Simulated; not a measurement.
# Ir4Si12, r2SCAN: a self-consistent calculation at fixed positions

Program: an electronic-structure code (development build), plane waves with its own PAW datasets. The cell is a known structure type with other elements put in, then strained and with its atoms displaced. It was generated, and needn't be a real material.

## Input

Lengths are in Å, energies in eV and positions fractional. Keys for the starting density, mixing and convergence are left out.

```yaml
crystal:
  lattice:
    - [-3.898991, 3.904146, 3.893452]
    - [3.925042, -3.928352, 3.943709]
    - [3.909656, 3.939017, -3.917658]
  atoms:
    - { symbol: Ir, position: [0.505421, 0.55168, 0.496942] }
    - { symbol: Ir, position: [0.028106, 0.017251, 0.509437] }
    - { symbol: Ir, position: [0.497257, 0.015642, 0.003412] }
    - { symbol: Ir, position: [0.99514, 0.531597, 0.982331] }
    - { symbol: Si, position: [0.500851, 0.190636, 0.33963] }
    - { symbol: Si, position: [0.801729, 0.121809, 0.643202] }
    - { symbol: Si, position: [0.477074, 0.844153, 0.678841] }
    - { symbol: Si, position: [0.167047, 0.835402, 0.324634] }
    - { symbol: Si, position: [0.336873, 0.513451, 0.117958] }
    - { symbol: Si, position: [0.690783, 0.859153, 0.212911] }
    - { symbol: Si, position: [0.632875, 0.509646, 0.815421] }
    - { symbol: Si, position: [0.351749, 0.20536, 0.872063] }
    - { symbol: Si, position: [0.108915, 0.322149, 0.4631] }
    - { symbol: Si, position: [0.184807, 0.65508, 0.80879] }
    - { symbol: Si, position: [0.83618, 0.669295, 0.51882] }
    - { symbol: Si, position: [0.808923, 0.314187, 0.168781] }
kpoints:
  mp_grid: { grid: [3, 3, 3], shift: [0.5, 0.5, 0.0] }
magnetization:
  spin_polarized: false
scf:
  occupations: { method: methfessel_paxton, width: 0.0171 }
  lower_state_search: "off"
hamiltonian:
  pseudopotentials: { kind: paw }
  xc: r2scan
basis:
  ecutwfc: 500
```

## Result

- Free energy: -55452.8288 eV per cell, -3465.8018 eV per atom (its zero depends on the PAW datasets)
- Energy extrapolated to zero smearing: -55452.8289 eV per cell
- Valence electrons: 116
- k-points at the start of the run: 14
- Spin: not polarised

Electrons near each atom are the smooth valence density's integral over a sphere (radii in Å: Ir 1.40, Si 1.40). The spheres may overlap, only waves up to 11 Å⁻¹ are summed, and the values aren't ionic charges.

| Atom | Electrons |
|---|---|
| Ir 1 | 17.18 |
| Ir 2 | 17.38 |
| Ir 3 | 17.60 |
| Ir 4 | 16.94 |
| Si 5 | 3.88 |
| Si 6 | 3.74 |
| Si 7 | 4.77 |
| Si 8 | 4.33 |
| Si 9 | 4.05 |
| Si 10 | 4.23 |
| Si 11 | 3.86 |
| Si 12 | 4.38 |
| Si 13 | 4.10 |
| Si 14 | 4.31 |
| Si 15 | 4.22 |
| Si 16 | 4.49 |

Long-wave Fourier components of the smooth valence density, as the integral over the cell of the density times exp(-iG·r), in electrons:

| h k l | d, Å | Re | Im |
|---|---|---|---|
| 0 1 -1 | 5.561 | -2.20 | -0.54 |
| 0 1 0 | 5.559 | -1.39 | 4.22 |
| 0 0 1 | 5.551 | -3.01 | 1.54 |
| 1 -1 0 | 5.535 | -2.79 | -0.71 |
| 1 0 0 | 5.527 | -3.70 | -1.40 |
| 1 0 -1 | 5.522 | -4.98 | -1.56 |
| 1 -1 1 | 3.921 | -47.1 | -7.39 |
| 1 1 -1 | 3.918 | -46.6 | 12.5 |
| 1 -1 -1 | 3.917 | -47.4 | -6.58 |
| 0 2 -1 | 3.212 | -0.92 | 0.01 |
| 1 -2 1 | 3.208 | -5.24 | 8.87 |
| 0 1 -2 | 3.207 | -0.91 | 6.28 |
| 1 -2 0 | 3.207 | -0.07 | -3.05 |
| 0 1 1 | 3.206 | -3.00 | -2.92 |

This state isn't known to be the ground state.
